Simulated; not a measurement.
# YbOs2Ga2, r2SCAN: a self-consistent calculation at fixed positions

Program: an electronic-structure code (development build), plane waves with its own PAW datasets. The cell is a known structure type with other elements put in, at an estimated volume. It was generated, and needn't be a real material.

## Input

Lengths are in Å, energies in eV and positions fractional. Keys for the starting density, mixing and convergence are left out.

```yaml
crystal:
  lattice:
    - [0.0, 4.14085, 0.0]
    - [4.14085, 0.0, 0.0]
    - [2.070425, 2.070425, -4.837901]
  atoms:
    - { symbol: Yb, position: [0.0, 0.0, 0.0] }
    - { symbol: Os, position: [0.75, 0.25, 0.5] }
    - { symbol: Os, position: [0.25, 0.75, 0.5] }
    - { symbol: Ga, position: [0.375, 0.375, 0.25] }
    - { symbol: Ga, position: [0.625, 0.625, 0.75] }
kpoints:
  mp_grid: { grid: [5, 5, 4], shift: [0.5, 0.5, 0.5] }
magnetization:
  spin_polarized: false
scf:
  occupations: { method: fermi_dirac }
  lower_state_search: "off"
hamiltonian:
  pseudopotentials: { kind: paw }
  xc: r2scan
basis:
  ecutwfc: 500
```

## Result

- Free energy: -44181.9958 eV per cell, -8836.3992 eV per atom (its zero depends on the PAW datasets)
- Energy extrapolated to zero smearing: -44181.8842 eV per cell
- Valence electrons: 82
- k-points at the start of the run: 30
- Spin: not polarised

Electrons near each atom are the smooth valence density's integral over a sphere (radii in Å: Yb 1.40, Os 1.40, Ga 1.40). The spheres may overlap, only waves up to 11 Å⁻¹ are summed, and the values aren't ionic charges.

| Atom | Electrons |
|---|---|
| Yb 1 | 22.11 |
| Os 2 | 15.13 |
| Os 3 | 15.13 |
| Ga 4 | 13.00 |
| Ga 5 | 13.00 |

Long-wave Fourier components of the smooth valence density, as its integral over the cell times exp(-iG·r), in electrons:

| h k l | d, Å | Re | Im |
|---|---|---|---|
| 0 0 1 | 4.838 | -5.38 | 0.00 |
| 0 1 0 | 3.807 | 4.07 | 0.00 |
| 0 1 1 | 3.807 | 4.07 | 0.00 |
| 1 0 0 | 3.807 | 4.07 | 0.00 |
| 1 0 1 | 3.807 | 4.07 | 0.00 |
| 1 1 1 | 2.928 | 16.4 | 0.00 |
| 1 -1 0 | 2.928 | 16.4 | 0.00 |
| 0 1 2 | 2.545 | 26.4 | 0.00 |
| 0 1 -1 | 2.545 | 26.4 | 0.00 |
| 1 0 2 | 2.545 | 26.4 | 0.00 |
| 1 0 -1 | 2.545 | 26.4 | 0.00 |
| 1 1 0 | 2.505 | 29.2 | 0.00 |
| 1 1 2 | 2.505 | 29.2 | 0.00 |
| 1 -1 1 | 2.505 | 29.2 | 0.00 |

This state isn't known to be the ground state.
